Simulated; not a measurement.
# NiO2Ag2, PBE +U: a self-consistent calculation at fixed positions

Program: an electronic-structure code (development build), plane waves with its own PAW datasets. The cell is strained, with displaced atoms. It was generated, and needn't be a real material.

## Input

Lengths are in Å, energies in eV and positions fractional. Keys for the starting density, mixing and convergence are left out.

```yaml
crystal:
  lattice:
    - [-0.012368, 3.003948, 0.001614]
    - [2.607893, -1.512685, 0.006377]
    - [-0.896267, 1.501098, -8.315614]
  atoms:
    - { symbol: Ni, position: [0.000522, 0.014745, 0.001168] }
    - { symbol: O, position: [0.396628, 0.663392, 0.879509] }
    - { symbol: O, position: [0.610334, 0.351446, 0.12492] }
    - { symbol: Ag, position: [0.797501, 0.228639, 0.635925] }
    - { symbol: Ag, position: [0.223042, 0.788363, 0.361838] }
kpoints:
  mp_grid: { grid: [7, 7, 2], shift: [0.5, 0.0, 0.5] }
magnetization:
  spin_polarized: true
scf:
  occupations: { method: fermi_dirac }
hamiltonian:
  pseudopotentials: { kind: paw }
  xc: pbe
  hubbard: { projectors: atomic, sites: [{ species: Ni, l: d, u_eff: 1.68 }] }
basis:
  ecutwfc: 420
```

## Result

- Free energy: -22152.0131 eV per cell, -4430.4026 eV per atom (its zero depends on the PAW datasets)
- Energy extrapolated to zero smearing: -22151.9836 eV per cell
- Valence electrons: 68
- k-points at the start of the run: 49
- Spin: collinear
- Total spin moment of the cell: about 0.8 μB

Electrons near each atom are the smooth valence density's integral over a sphere (radii in Å: Ni 1.38, O 0.95, Ag 1.40). The spheres may overlap, only waves up to 11 Å⁻¹ are summed, and the values aren't ionic charges. The spin moments are the program's own, from other spheres that don't overlap.

| Atom | Electrons | Spin moment, μB |
|---|---|---|
| Ni 1 | 18.01 | 0.80 |
| O 2 | 5.55 | 0.00 |
| O 3 | 5.55 | -0.01 |
| Ag 4 | 17.92 | 0.00 |
| Ag 5 | 17.92 | 0.00 |

Eigenvalues of the Hubbard occupation matrices (spin up; spin down):

- Ni 1 3d: 0.76 0.91 0.99 0.99 0.99; 0.43 0.50 0.99 0.99 0.99

Long-wave Fourier components of the smooth valence density, as the integral over the cell of the density times exp(-iG·r), in electrons:

| h k l | d, Å | Re | Im |
|---|---|---|---|
| 0 0 1 | 8.314 | 2.17 | -0.41 |
| 0 0 2 | 4.157 | 11.0 | -0.29 |
| 0 0 3 | 2.771 | 27.3 | 0.37 |
| 1 -1 1 | 2.597 | 12.9 | 0.93 |
| 0 1 0 | 2.586 | 12.2 | -1.17 |
| 1 0 0 | 2.579 | 11.4 | -0.24 |
| 1 -1 0 | 2.554 | -8.45 | 1.31 |
| 0 1 -1 | 2.550 | -5.37 | 0.06 |
| 1 0 1 | 2.536 | -8.14 | 1.02 |
| 1 -1 2 | 2.410 | 15.8 | 0.95 |
| 1 0 -1 | 2.397 | 16.7 | -0.76 |
| 0 1 1 | 2.396 | 17.6 | -1.35 |
| 0 1 -2 | 2.312 | 36.2 | -2.29 |
| 1 -1 -1 | 2.311 | 34.2 | 0.96 |

This state isn't known to be the ground state.
